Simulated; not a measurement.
# Mg2Ba2Si2, a composed functional: a self-consistent calculation at fixed positions

Program: an electronic-structure code (development build), plane waves with its own PAW datasets. The cell matches entry 9008329 of the Crystallography Open Database, at 0.971 times its volume per atom.

## Input

Lengths are in Å, energies in eV and positions fractional. Keys for the starting density, mixing and convergence are left out.

```yaml
crystal:
  lattice:
    - [4.56435148, 0.0, 0.0]
    - [0.0, 4.56435148, 0.0]
    - [0.0, 0.0, 7.79207074]
  atoms:
    - { symbol: Mg, position: [0.0, 0.0, 0.0] }
    - { symbol: Mg, position: [0.5, 0.5, 0.0] }
    - { symbol: Ba, position: [0.5, 0.0, 0.661] }
    - { symbol: Ba, position: [0.0, 0.5, 0.339] }
    - { symbol: Si, position: [0.5, 0.0, 0.206] }
    - { symbol: Si, position: [0.0, 0.5, 0.794] }
kpoints:
  mp_grid: { grid: [4, 4, 3], shift: [0.5, 0.5, 0.0] }
magnetization:
  spin_polarized: false
scf:
  occupations: { method: cold, width: 0.2105 }
  lower_state_search: "off"
hamiltonian:
  pseudopotentials: { kind: paw }
  xc: { exchange: rpbe, correlation: vwn5 }
basis:
  ecutwfc: 420
```

## Result

- Free energy: -17234.6507 eV per cell, -2872.4418 eV per atom (its zero depends on the PAW datasets)
- Energy extrapolated to zero smearing: -17234.6507 eV per cell
- Valence electrons: 48
- k-points at the start of the run: 6
- Spin: not polarised

Electrons near each atom are the smooth valence density's integral over a sphere (radii in Å: Mg 1.40, Ba 1.40, Si 1.40). The spheres may overlap, only waves up to 11 Å⁻¹ are summed, and the values aren't ionic charges.

| Atom | Electrons |
|---|---|
| Mg 1 | 9.00 |
| Mg 2 | 9.00 |
| Ba 3 | 7.43 |
| Ba 4 | 7.43 |
| Si 5 | 3.30 |
| Si 6 | 3.30 |

Long-wave Fourier components of the smooth valence density, as its integral over the cell times exp(-iG·r), in electrons:

| h k l | d, Å | Re | Im |
|---|---|---|---|
| 0 0 1 | 7.792 | 11.8 | 0.00 |
| 0 1 1 | 3.938 | 0.00 | 4.56 |
| 0 1 -1 | 3.938 | 0.00 | -4.56 |
| 1 0 1 | 3.938 | 0.00 | -4.56 |
| 1 0 -1 | 3.938 | 0.00 | 4.56 |
| 0 0 2 | 3.896 | 7.54 | 0.00 |
| 1 1 0 | 3.228 | 3.99 | 0.00 |
| 1 -1 0 | 3.228 | 3.99 | 0.00 |
| 1 1 1 | 2.982 | 17.3 | 0.00 |
| 1 1 -1 | 2.982 | 17.3 | 0.00 |
| 1 -1 1 | 2.982 | 17.3 | 0.00 |
| 1 -1 -1 | 2.982 | 17.3 | 0.00 |
| 0 1 2 | 2.963 | 0.00 | -7.20 |
| 0 1 -2 | 2.963 | 0.00 | 7.20 |

This state isn't known to be the ground state.
